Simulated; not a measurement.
# Sb5BiC6, PBE with spin-orbit coupling: a self-consistent calculation at fixed positions

Program: an electronic-structure code (development build), plane waves with its own PAW datasets. The cell is a crystal's, with a point defect. It was generated, and needn't be a real material.

## Input

Lengths are in Å, energies in eV and positions fractional. Keys for the starting density, mixing and convergence are left out.

```yaml
crystal:
  lattice:
    - [1.795574, 3.092727, 0.015018]
    - [-1.736423, 3.058575, 0.031001]
    - [-0.078462, 0.130427, 17.599148]
  atoms:
    - { symbol: Sb, position: [0.937733, 0.068308, 0.995393] }
    - { symbol: Bi, position: [0.97963, 0.012525, 0.497378] }
    - { symbol: Sb, position: [0.301103, 0.330748, 0.163703] }
    - { symbol: Sb, position: [0.72377, 0.636561, 0.658288] }
    - { symbol: Sb, position: [0.65382, 0.683654, 0.331259] }
    - { symbol: Sb, position: [0.368731, 0.261663, 0.828571] }
    - { symbol: C, position: [0.32545, 0.392839, 0.042401] }
    - { symbol: C, position: [0.731062, 0.600957, 0.542451] }
    - { symbol: C, position: [0.673951, 0.670775, 0.208418] }
    - { symbol: C, position: [0.28806, 0.350885, 0.703364] }
    - { symbol: C, position: [0.976333, 0.029273, 0.371472] }
    - { symbol: C, position: [0.968359, 0.039609, 0.872319] }
kpoints:
  mp_grid: { grid: [6, 6, 1], shift: [0.0, 0.5, 0.0] }
magnetization:
  noncollinear: true
  spin_orbit: true
scf:
  occupations: { method: fermi_dirac }
hamiltonian:
  pseudopotentials: { kind: paw_fr }
  xc: pbe
basis:
  ecutwfc: 420
```

## Result

- Free energy: -46356.1298 eV per cell, -3863.0108 eV per atom (its zero depends on the PAW datasets)
- Energy extrapolated to zero smearing: -46356.0151 eV per cell
- Valence electrons: 114
- k-points at the start of the run: 18
- Spin: spinor wavefunctions, with every site's spin moment under 0.01 μB

Electrons near each atom are the smooth valence density's integral over a sphere (radii in Å: Sb 1.40, Bi 1.40, C 1.06). The spheres may overlap, only waves up to 11 Å⁻¹ are summed, and the values aren't ionic charges.

| Atom | Electrons |
|---|---|
| Sb 1 | 13.38 |
| Bi 2 | 13.35 |
| Sb 3 | 13.41 |
| Sb 4 | 13.58 |
| Sb 5 | 13.44 |
| Sb 6 | 13.43 |
| C 7 | 3.82 |
| C 8 | 4.03 |
| C 9 | 3.83 |
| C 10 | 3.86 |
| C 11 | 3.85 |
| C 12 | 3.87 |

Long-wave Fourier components of the smooth valence density, as its integral over the cell times exp(-iG·r), in electrons:

| h k l | d, Å | Re | Im |
|---|---|---|---|
| 0 0 1 | 17.597 | -0.71 | 0.00 |
| 0 0 2 | 8.799 | 0.34 | -0.55 |
| 0 0 3 | 5.866 | 0.46 | 1.44 |
| 0 0 4 | 4.399 | -1.95 | -1.11 |
| 0 0 5 | 3.519 | 2.76 | 0.25 |
| 1 0 0 | 3.088 | 2.54 | 6.47 |
| 1 1 0 | 3.075 | -5.31 | -1.49 |
| 1 0 -1 | 3.042 | -2.17 | -17.7 |
| 1 0 1 | 3.042 | -1.08 | -15.5 |
| 0 1 0 | 3.037 | -0.08 | -6.96 |
| 1 1 1 | 3.037 | -2.37 | 15.3 |
| 1 1 -1 | 3.021 | 4.60 | 17.5 |
| 0 1 1 | 3.001 | 8.52 | -19.5 |
| 0 1 -1 | 2.985 | -3.19 | -21.7 |

This state isn't known to be the ground state.
